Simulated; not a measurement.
# HSnSrGa, a composed functional: a self-consistent calculation at fixed positions

Program: an electronic-structure code (development build), plane waves with its own PAW datasets. The cell is a known structure type with other elements put in, then strained and with its atoms displaced. It was generated, and needn't be a real material.

## Input

Lengths are in Å, energies in eV and positions fractional. Keys for the starting density, mixing and convergence are left out.

```yaml
crystal:
  lattice:
    - [2.07143, 3.742928, 0.015701]
    - [-2.178512, 3.804752, -0.01211]
    - [0.032852, 0.002449, 5.085355]
  atoms:
    - { symbol: H, position: [0.686338, 0.657872, 0.948413] }
    - { symbol: Sn, position: [0.333671, 0.310235, 0.450343] }
    - { symbol: Sr, position: [0.925409, 0.067455, 0.021729] }
    - { symbol: Ga, position: [0.590273, 0.735185, 0.534383] }
kpoints:
  mp_grid: { grid: [5, 5, 4], shift: [0.0, 0.0, 0.5] }
magnetization:
  spin_polarized: false
scf:
  occupations: { method: fermi_dirac }
  lower_state_search: "off"
hamiltonian:
  pseudopotentials: { kind: paw }
  xc: { exchange: r2scan, correlation: pbesol }
basis:
  ecutwfc: 500
```

## Result

- Free energy: -13422.0092 eV per cell, -3355.5023 eV per atom (its zero depends on the PAW datasets)
- Energy extrapolated to zero smearing: -13422.0030 eV per cell
- Valence electrons: 38
- k-points at the start of the run: 50
- Spin: not polarised

Electrons near each atom are the smooth valence density's integral over a sphere (radii in Å: H 0.66, Sn 1.40, Sr 1.40, Ga 1.40). The spheres may overlap, only waves up to 11 Å⁻¹ are summed, and the values aren't ionic charges.

| Atom | Electrons |
|---|---|
| H 1 | 0.65 |
| Sn 2 | 12.66 |
| Sr 3 | 8.05 |
| Ga 4 | 12.33 |

Long-wave Fourier components of the smooth valence density, as its integral over the cell times exp(-iG·r), in electrons:

| h k l | d, Å | Re | Im |
|---|---|---|---|
| 0 0 1 | 5.085 | -13.7 | -1.80 |
| 1 1 0 | 3.773 | -5.42 | -1.79 |
| 0 1 0 | 3.748 | 0.20 | -0.66 |
| 1 0 0 | 3.657 | -8.57 | 0.44 |
| 0 1 -1 | 3.033 | 12.4 | -2.92 |
| 1 1 1 | 3.032 | 17.2 | 1.29 |
| 1 1 -1 | 3.028 | 9.14 | 1.42 |
| 0 1 1 | 3.002 | 2.70 | -2.80 |
| 1 0 1 | 2.986 | 12.0 | 3.68 |
| 1 0 -1 | 2.953 | 18.1 | 5.61 |
| 0 0 2 | 2.542 | 17.2 | -0.01 |
| 1 2 0 | 2.192 | 15.6 | -2.14 |
| 2 1 0 | 2.138 | 14.7 | 5.68 |
| 1 -1 0 | 2.124 | 12.1 | 6.81 |

This state isn't known to be the ground state.
